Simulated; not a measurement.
# Se2Au3Rb, PBEsol with spin-orbit coupling: a self-consistent calculation at fixed positions

Program: an electronic-structure code (development build), plane waves with its own PAW datasets. The cell is a known structure type with other elements put in, then strained and with its atoms displaced. It was generated, and needn't be a real material. It carries a charge of +1 e.

## Input

Lengths are in Å, energies in eV and positions fractional. Keys for the starting density, mixing and convergence are left out.

```yaml
crystal:
  lattice:
    - [5.98018, 0.132581, -0.13358]
    - [-2.875271, 5.40111, 0.080807]
    - [-0.110696, 0.013412, 5.220804]
  atoms:
    - { symbol: Se, position: [0.670812, 0.343493, 0.306012] }
    - { symbol: Se, position: [0.34334, 0.664028, 0.69508] }
    - { symbol: Au, position: [0.49874, 0.016603, 0.989216] }
    - { symbol: Au, position: [0.001507, 0.521966, 0.012393] }
    - { symbol: Au, position: [0.499263, 0.494227, 0.972263] }
    - { symbol: Rb, position: [0.996412, 0.993434, 0.499235] }
kpoints:
  mp_grid: { grid: [4, 4, 4], shift: [0.5, 0.5, 0.0] }
magnetization:
  noncollinear: true
  spin_orbit: true
scf:
  occupations: { method: fermi_dirac }
hamiltonian:
  pseudopotentials: { kind: paw_fr }
  xc: pbesol
total_charge: 1
basis:
  ecutwfc: 420
```

## Result

- Free energy: -53207.4184 eV per cell, -8867.9031 eV per atom (its zero depends on the PAW datasets)
- Energy extrapolated to zero smearing: -53207.3492 eV per cell
- Valence electrons: 97
- k-points at the start of the run: 32
- Spin: spinor wavefunctions, with every site's spin moment under 0.01 μB

Electrons near each atom are the smooth valence density's integral over a sphere (radii in Å: Se 1.40, Au 1.40, Rb 1.40). The spheres may overlap, only waves up to 11 Å⁻¹ are summed, and the values aren't ionic charges.

| Atom | Electrons |
|---|---|
| Se 1 | 15.22 |
| Se 2 | 15.37 |
| Au 3 | 17.77 |
| Au 4 | 17.78 |
| Au 5 | 18.06 |
| Rb 6 | 7.41 |

Long-wave Fourier components of the smooth valence density, as the integral over the cell of the density times exp(-iG·r), in electrons:

| h k l | d, Å | Re | Im |
|---|---|---|---|
| 0 1 0 | 5.463 | -24.3 | 0.59 |
| 1 0 0 | 5.339 | -23.7 | 0.43 |
| 0 0 1 | 5.217 | 31.5 | 2.61 |
| 1 -1 0 | 5.147 | -21.5 | -4.19 |
| 1 0 -1 | 3.800 | -34.4 | 4.66 |
| 0 1 1 | 3.785 | -33.5 | -0.28 |
| 0 1 -1 | 3.761 | 4.85 | -0.31 |
| 1 -1 -1 | 3.741 | 5.29 | -6.54 |
| 1 0 1 | 3.666 | 5.22 | -5.90 |
| 1 -1 1 | 3.592 | -34.7 | -0.69 |
| 1 1 0 | 3.171 | 14.7 | 2.22 |
| 1 -2 0 | 3.051 | 14.0 | 1.17 |
| 2 -1 0 | 2.986 | 14.0 | -1.09 |
| 0 2 0 | 2.732 | 26.3 | -3.65 |

This state isn't known to be the ground state.
